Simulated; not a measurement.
# EuS2, PBE: a self-consistent calculation at fixed positions

Program: an electronic-structure code (development build), plane waves with its own PAW datasets. The system is an isolated atom, molecule or cluster in a periodic box.

## Input

Lengths are in Å, energies in eV and positions fractional. Keys for the starting density, mixing and convergence are left out.

```yaml
crystal:
  lattice:
    - [12.623798, 0.0, 0.0]
    - [0.0, 12.623798, 0.0]
    - [0.0, 0.0, 12.623798]
  atoms:
    - { symbol: Eu, position: [0.5, 0.5, 0.5], spin: 7 }
    - { symbol: S, position: [0.5, 0.676797849, 0.38799229] }
    - { symbol: S, position: [0.5, 0.323202151, 0.61200771] }
kpoints:
  mp_grid: { grid: [1, 1, 1], shift: [0.0, 0.0, 0.0] }
magnetization:
  spin_polarized: true
scf:
  occupations: { method: methfessel_paxton, width: 0.0564 }
hamiltonian:
  pseudopotentials: { kind: paw }
  xc: pbe
total_charge: -1
basis:
  ecutwfc: 420
```

## Result

- Free energy: -10573.0908 eV per cell, -3524.3636 eV per atom (its zero depends on the PAW datasets)
- Energy extrapolated to zero smearing: -10573.0908 eV per cell
- Valence electrons: 30
- k-points at the start of the run: 1
- Spin: collinear
- Total spin moment of the cell: about 6.0 μB

Electrons near each atom are the smooth valence density's integral over a sphere (radii in Å: Eu 1.40, S 1.32). The spheres may overlap, only waves up to 11 Å⁻¹ are summed, and the values aren't ionic charges. The spin moments are the program's own, from other spheres that don't overlap.

| Atom | Electrons | Spin moment, μB |
|---|---|---|
| Eu 1 | 14.81 | 6.56 |
| S 2 | 5.14 | -0.28 |
| S 3 | 5.14 | -0.28 |

Long-wave Fourier components of the smooth valence density, as its integral over the cell times exp(-iG·r), in electrons:

| h k l | d, Å | Re | Im |
|---|---|---|---|
| 0 0 1 | 12.624 | -25.5 | 0.00 |
| 0 1 0 | 12.624 | -21.4 | 0.00 |
| 1 0 0 | 12.624 | -28.6 | 0.00 |
| 0 1 1 | 8.926 | 26.3 | 0.00 |
| 0 1 -1 | 8.926 | 12.0 | 0.00 |
| 1 0 1 | 8.926 | 24.4 | 0.00 |
| 1 0 -1 | 8.926 | 24.4 | 0.00 |
| 1 1 0 | 8.926 | 20.6 | 0.00 |
| 1 -1 0 | 8.926 | 20.6 | 0.00 |
| 1 1 1 | 7.288 | -25.2 | 0.00 |
| 1 1 -1 | 7.288 | -11.8 | 0.00 |
| 1 -1 1 | 7.288 | -11.8 | 0.00 |
| 1 -1 -1 | 7.288 | -25.2 | 0.00 |
| 0 0 2 | 6.312 | 16.0 | 0.00 |

This state isn't known to be the ground state.
